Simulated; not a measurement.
# Mn2O2, r2SCAN: a self-consistent calculation at fixed positions

Program: an electronic-structure code (development build), plane waves with its own PAW datasets. The cell is strained, with displaced atoms. It was generated, and needn't be a real material.

## Input

Lengths are in Å, energies in eV and positions fractional. Keys for the starting density, mixing and convergence are left out.

```yaml
crystal:
  lattice:
    - [-2.071016, -0.060304, 2.08744]
    - [2.332119, 0.027682, 2.348543]
    - [0.087986, 4.358284, -0.032622]
  atoms:
    - { symbol: Mn, position: [0.99652, 0.000854, 0.954353] }
    - { symbol: Mn, position: [0.527822, 0.517256, 0.499446] }
    - { symbol: O, position: [0.998818, 0.012578, 0.525141] }
    - { symbol: O, position: [0.4868, 0.495869, 0.006546] }
kpoints:
  mp_grid: { grid: [6, 5, 4], shift: [0.0, 0.5, 0.5] }
magnetization:
  spin_polarized: false
scf:
  occupations: { method: fermi_dirac, width: 0.0848 }
  lower_state_search: "off"
hamiltonian:
  pseudopotentials: { kind: paw }
  xc: r2scan
basis:
  ecutwfc: 500
```

## Result

- Free energy: -8941.1512 eV per cell, -2235.2878 eV per atom (its zero depends on the PAW datasets)
- Energy extrapolated to zero smearing: -8941.0434 eV per cell
- Valence electrons: 42
- k-points at the start of the run: 60
- Spin: not polarised

Electrons near each atom are the smooth valence density's integral over a sphere (radii in Å: Mn 1.40, O 0.95). The spheres may overlap, only waves up to 11 Å⁻¹ are summed, and the values aren't ionic charges.

| Atom | Electrons |
|---|---|
| Mn 1 | 14.56 |
| Mn 2 | 14.33 |
| O 3 | 5.70 |
| O 4 | 5.65 |

Long-wave Fourier components of the smooth valence density, as its integral over the cell times exp(-iG·r), in electrons:

| h k l | d, Å | Re | Im |
|---|---|---|---|
| 0 0 1 | 4.355 | -0.45 | 4.06 |
| 0 1 0 | 3.309 | 0.03 | 0.63 |
| 1 0 0 | 2.939 | 0.16 | 1.69 |
| 0 1 1 | 2.658 | 10.8 | 2.73 |
| 0 1 -1 | 2.613 | 10.5 | -4.45 |
| 1 0 -1 | 2.483 | 10.2 | -5.21 |
| 1 0 1 | 2.392 | 9.82 | 1.60 |
| 1 1 0 | 2.206 | 22.9 | -2.06 |
| 1 -1 0 | 2.189 | 23.1 | 0.15 |
| 0 0 2 | 2.178 | 21.6 | 3.19 |
| 1 -1 -1 | 1.989 | -0.18 | -1.87 |
| 1 1 -1 | 1.983 | 0.00 | 0.28 |
| 1 1 1 | 1.954 | -0.01 | 5.14 |
| 1 -1 1 | 1.924 | -0.36 | 2.98 |

This state isn't known to be the ground state.
